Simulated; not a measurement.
# CoW2B2, PBE: a self-consistent calculation at fixed positions

Program: an electronic-structure code (development build), plane waves with its own PAW datasets. The cell is strained, with displaced atoms. It was generated, and needn't be a real material.

## Input

Lengths are in Å, energies in eV and positions fractional. Keys for the starting density, mixing and convergence are left out.

```yaml
crystal:
  lattice:
    - [-0.098772, -0.024798, 3.246447]
    - [3.409834, -2.263802, 1.531056]
    - [3.594219, 2.396517, -1.751015]
  atoms:
    - { symbol: Co, position: [0.004978, 0.991641, 0.001231] }
    - { symbol: W, position: [0.485471, 0.711325, 0.687632] }
    - { symbol: W, position: [0.500842, 0.286893, 0.30687] }
    - { symbol: B, position: [0.7883, 0.692021, 0.299078] }
    - { symbol: B, position: [0.198755, 0.304896, 0.701826] }
kpoints:
  mp_grid: { grid: [7, 5, 5], shift: [0.0, 0.5, 0.0] }
magnetization:
  spin_polarized: false
scf:
  occupations: { method: fermi_dirac }
  lower_state_search: "off"
hamiltonian:
  pseudopotentials: { kind: paw }
  xc: pbe
basis:
  ecutwfc: 420
```

## Result

- Free energy: -26209.6662 eV per cell, -5241.9332 eV per atom (its zero depends on the PAW datasets)
- Energy extrapolated to zero smearing: -26209.6280 eV per cell
- Valence electrons: 51
- k-points at the start of the run: 88
- Spin: not polarised

Electrons near each atom are the smooth valence density's integral over a sphere (radii in Å: Co 1.39, W 1.40, B 1.15). The spheres may overlap, only waves up to 11 Å⁻¹ are summed, and the values aren't ionic charges.

| Atom | Electrons |
|---|---|
| Co 1 | 17.54 |
| W 2 | 12.75 |
| W 3 | 12.74 |
| B 4 | 3.28 |
| B 5 | 3.25 |

Long-wave Fourier components of the smooth valence density, as its integral over the cell times exp(-iG·r), in electrons:

| h k l | d, Å | Re | Im |
|---|---|---|---|
| 0 0 1 | 3.929 | 6.09 | -0.23 |
| 0 1 0 | 3.798 | 8.37 | 0.70 |
| 0 1 1 | 3.495 | 2.94 | 0.31 |
| 1 0 -1 | 3.012 | 14.6 | -0.31 |
| 1 1 0 | 2.874 | 13.7 | 0.32 |
| 1 1 -1 | 2.673 | 0.11 | -0.01 |
| 1 0 0 | 2.639 | -0.03 | -0.88 |
| 0 1 -1 | 2.316 | 19.5 | 0.52 |
| 1 0 -2 | 2.201 | 17.9 | -0.09 |
| 1 -1 -1 | 2.136 | 17.9 | -0.60 |
| 0 1 2 | 2.113 | 16.9 | 0.66 |
| 1 1 1 | 2.077 | 16.6 | 0.57 |
| 1 2 0 | 2.053 | 17.2 | 1.12 |
| 0 2 1 | 2.052 | 15.3 | 1.12 |

This state isn't known to be the ground state.
